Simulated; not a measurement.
# Ir8Cm4, PBE: a self-consistent calculation at fixed positions

Program: an electronic-structure code (development build), plane waves with its own PAW datasets. The cell is strained, with displaced atoms. It was generated, and needn't be a real material.

## Input

Lengths are in Å, energies in eV and positions fractional. Keys for the starting density, mixing and convergence are left out.

```yaml
crystal:
  lattice:
    - [-3.855937, 0.057717, 3.730844]
    - [3.851506, 0.012388, 3.726413]
    - [-0.045329, 7.732838, 0.070105]
  atoms:
    - { symbol: Ir, position: [0.021574, 0.265547, 0.621548] }
    - { symbol: Ir, position: [0.494412, 0.756312, 0.120883] }
    - { symbol: Ir, position: [0.283072, 0.500002, 0.852344] }
    - { symbol: Ir, position: [0.757825, 0.986322, 0.370127] }
    - { symbol: Ir, position: [0.263442, 0.998793, 0.376853] }
    - { symbol: Ir, position: [0.742277, 0.509348, 0.867951] }
    - { symbol: Ir, position: [0.010477, 0.720087, 0.635541] }
    - { symbol: Ir, position: [0.500986, 0.266268, 0.116662] }
    - { symbol: Cm, position: [0.000851, 0.991355, 0.994275] }
    - { symbol: Cm, position: [0.507016, 0.494388, 0.50495] }
    - { symbol: Cm, position: [0.005294, 0.500391, 0.256262] }
    - { symbol: Cm, position: [0.512734, 0.985329, 0.754819] }
kpoints:
  mp_grid: { grid: [4, 4, 3], shift: [0.5, 0.5, 0.0] }
magnetization:
  spin_polarized: false
scf:
  occupations: { method: fermi_dirac }
  lower_state_search: "off"
hamiltonian:
  pseudopotentials: { kind: paw }
  xc: pbe
basis:
  ecutwfc: 420
```

## Result

- Free energy: -160250.5578 eV per cell, -13354.2132 eV per atom (its zero depends on the PAW datasets)
- Energy extrapolated to zero smearing: -160249.4700 eV per cell
- Valence electrons: 208
- k-points at the start of the run: 24
- Spin: not polarised

Electrons near each atom are the smooth valence density's integral over a sphere (radii in Å: Ir 1.40, Cm 1.40). The spheres may overlap, only waves up to 11 Å⁻¹ are summed, and the values aren't ionic charges.

| Atom | Electrons |
|---|---|
| Ir 1 | 16.12 |
| Ir 2 | 16.06 |
| Ir 3 | 16.22 |
| Ir 4 | 15.95 |
| Ir 5 | 16.00 |
| Ir 6 | 16.20 |
| Ir 7 | 16.19 |
| Ir 8 | 16.03 |
| Cm 9 | 15.53 |
| Cm 10 | 15.60 |
| Cm 11 | 15.53 |
| Cm 12 | 15.58 |

Long-wave Fourier components of the smooth valence density, as its integral over the cell times exp(-iG·r), in electrons:

| h k l | d, Å | Re | Im |
|---|---|---|---|
| 0 0 1 | 7.731 | -0.76 | 4.15 |
| 1 0 0 | 5.362 | -4.27 | -1.72 |
| 0 1 0 | 5.356 | -5.00 | 3.70 |
| 1 0 1 | 4.451 | -12.6 | 10.8 |
| 0 1 1 | 4.413 | -7.30 | -13.2 |
| 0 1 -1 | 4.392 | -4.81 | 16.5 |
| 1 0 -1 | 4.362 | -14.8 | -5.73 |
| 0 0 2 | 3.866 | -4.14 | 1.44 |
| 1 -1 0 | 3.853 | 2.14 | 0.92 |
| 1 1 0 | 3.728 | -1.99 | 0.68 |
| 1 -1 1 | 3.465 | 2.66 | -0.19 |
| 1 -1 -1 | 3.433 | 4.87 | -2.74 |
| 1 1 1 | 3.383 | 5.16 | 0.44 |
| 1 1 -1 | 3.334 | 6.51 | 0.84 |

This state isn't known to be the ground state.
